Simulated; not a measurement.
# Sb2Cd2Br2S4As, LDA: a self-consistent calculation at fixed positions

Program: an electronic-structure code (development build), plane waves with its own PAW datasets. The cell is a crystal's, with a point defect. It was generated, and needn't be a real material.

## Input

Lengths are in Å, energies in eV and positions fractional. Keys for the starting density, mixing and convergence are left out.

```yaml
crystal:
  lattice:
    - [0.009203, 4.153712, 0.020044]
    - [6.842543, -2.061711, -0.010387]
    - [0.198634, -0.048814, -10.205852]
  atoms:
    - { symbol: Sb, position: [0.266263, 0.577073, 0.301326] }
    - { symbol: Sb, position: [0.705523, 0.424671, 0.700012] }
    - { symbol: Cd, position: [0.995093, 0.009321, 0.008744] }
    - { symbol: Cd, position: [0.007859, 0.003055, 0.509947] }
    - { symbol: Br, position: [0.364074, 0.728406, 0.919235] }
    - { symbol: Br, position: [0.627289, 0.282843, 0.091721] }
    - { symbol: S, position: [0.366955, 0.734036, 0.548756] }
    - { symbol: S, position: [0.62339, 0.303941, 0.442828] }
    - { symbol: S, position: [0.899994, 0.842829, 0.264626] }
    - { symbol: S, position: [0.122393, 0.197484, 0.753422] }
    - { symbol: As, position: [0.852153, 0.778184, 0.75116] }
kpoints:
  mp_grid: { grid: [5, 3, 2], shift: [0.5, 0.0, 0.5] }
magnetization:
  spin_polarized: false
scf:
  occupations: { method: fermi_dirac }
  lower_state_search: "off"
hamiltonian:
  pseudopotentials: { kind: paw }
  xc: lda
total_charge: 1
basis:
  ecutwfc: 420
```

## Result

- Free energy: -42554.2713 eV per cell, -3868.5701 eV per atom (its zero depends on the PAW datasets)
- Energy extrapolated to zero smearing: -42554.2077 eV per cell
- Valence electrons: 122
- k-points at the start of the run: 15
- Spin: not polarised

Electrons near each atom are the smooth valence density's integral over a sphere (radii in Å: Sb 1.40, Cd 1.40, Br 1.40, S 1.32, As 1.40). The spheres may overlap, only waves up to 11 Å⁻¹ are summed, and the values aren't ionic charges.

| Atom | Electrons |
|---|---|
| Sb 1 | 12.68 |
| Sb 2 | 12.97 |
| Cd 3 | 18.47 |
| Cd 4 | 18.53 |
| Br 5 | 5.96 |
| Br 6 | 5.92 |
| S 7 | 5.07 |
| S 8 | 5.00 |
| S 9 | 5.06 |
| S 10 | 5.13 |
| As 11 | 13.85 |

Long-wave Fourier components of the smooth valence density, as its integral over the cell times exp(-iG·r), in electrons:

| h k l | d, Å | Re | Im |
|---|---|---|---|
| 0 0 1 | 10.206 | -8.57 | 13.8 |
| 0 1 0 | 6.846 | 15.7 | 11.7 |
| 0 1 1 | 5.737 | 4.90 | 0.59 |
| 0 1 -1 | 5.635 | 9.13 | -3.15 |
| 0 0 2 | 5.103 | 4.97 | -2.68 |
| 0 1 2 | 4.130 | 29.8 | -15.1 |
| 0 1 -2 | 4.053 | 48.7 | -7.83 |
| 1 0 0 | 3.980 | 29.0 | 8.09 |
| 1 -1 0 | 3.970 | 33.1 | -5.57 |
| 1 -1 -1 | 3.718 | -14.7 | -9.22 |
| 1 0 -1 | 3.712 | 19.9 | -4.08 |
| 1 0 1 | 3.703 | -17.7 | 6.52 |
| 1 -1 1 | 3.681 | 16.9 | 13.8 |
| 0 2 0 | 3.423 | 14.1 | 4.22 |

This state isn't known to be the ground state.
